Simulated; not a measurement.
# TeNi3O6, r2SCAN: a self-consistent calculation at fixed positions

Program: an electronic-structure code (development build), plane waves with its own PAW datasets. The cell is strained, with displaced atoms. It was generated, and needn't be a real material.

## Input

Lengths are in Å, energies in eV and positions fractional. Keys for the starting density, mixing and convergence are left out.

```yaml
crystal:
  lattice:
    - [2.624507, 4.517755, 0.018216]
    - [-2.68722, 4.553962, -0.105644]
    - [-2.555056, 1.484712, 4.565704]
  atoms:
    - { symbol: Te, position: [0.730668, 0.581055, 0.121584] }
    - { symbol: Ni, position: [0.479268, 0.005035, 0.506222] }
    - { symbol: Ni, position: [0.222106, 0.559142, 0.670694] }
    - { symbol: Ni, position: [0.037172, 0.944521, 0.066656] }
    - { symbol: O, position: [0.880621, 0.488236, 0.846524] }
    - { symbol: O, position: [0.624092, 0.073357, 0.829836] }
    - { symbol: O, position: [0.328252, 0.778049, 0.821757] }
    - { symbol: O, position: [0.430946, 0.756854, 0.363714] }
    - { symbol: O, position: [0.784564, 0.107388, 0.327137] }
    - { symbol: O, position: [0.088692, 0.453822, 0.373087] }
kpoints:
  mp_grid: { grid: [4, 5, 4], shift: [0.0, 0.5, 0.0] }
magnetization:
  spin_polarized: false
scf:
  occupations: { method: gaussian, width: 0.0309 }
  lower_state_search: "off"
hamiltonian:
  pseudopotentials: { kind: paw }
  xc: r2scan
basis:
  ecutwfc: 500
```

## Result

- Free energy: -27933.0229 eV per cell, -2793.3023 eV per atom (its zero depends on the PAW datasets)
- Energy extrapolated to zero smearing: -27933.0208 eV per cell
- Valence electrons: 106
- k-points at the start of the run: 42
- Spin: not polarised

Electrons near each atom are the smooth valence density's integral over a sphere (radii in Å: Te 1.40, Ni 1.38, O 0.95). The spheres may overlap, only waves up to 11 Å⁻¹ are summed, and the values aren't ionic charges.

| Atom | Electrons |
|---|---|
| Te 1 | 14.73 |
| Ni 2 | 17.85 |
| Ni 3 | 17.43 |
| Ni 4 | 17.41 |
| O 5 | 5.76 |
| O 6 | 5.61 |
| O 7 | 5.67 |
| O 8 | 5.63 |
| O 9 | 5.63 |
| O 10 | 5.72 |

Long-wave Fourier components of the smooth valence density, as its integral over the cell times exp(-iG·r), in electrons:

| h k l | d, Å | Re | Im |
|---|---|---|---|
| 0 0 1 | 4.638 | -1.86 | 0.98 |
| 1 0 0 | 4.369 | -0.56 | -6.29 |
| 1 1 0 | 4.336 | -1.50 | 2.25 |
| 0 1 1 | 4.309 | -2.60 | -3.63 |
| 0 1 0 | 3.933 | 5.14 | 18.2 |
| 1 1 1 | 3.767 | 6.07 | -14.9 |
| 1 0 -1 | 3.758 | 6.63 | 22.1 |
| 1 0 1 | 2.807 | 36.8 | 8.20 |
| 1 1 -1 | 2.785 | 35.0 | -6.54 |
| 0 1 2 | 2.711 | 33.4 | 5.62 |
| 1 -1 -1 | 2.653 | 36.4 | -2.34 |
| 1 2 1 | 2.642 | 34.5 | -0.91 |
| 2 1 0 | 2.612 | 32.3 | -0.96 |
| 0 1 -1 | 2.437 | 0.98 | 13.9 |

This state isn't known to be the ground state.
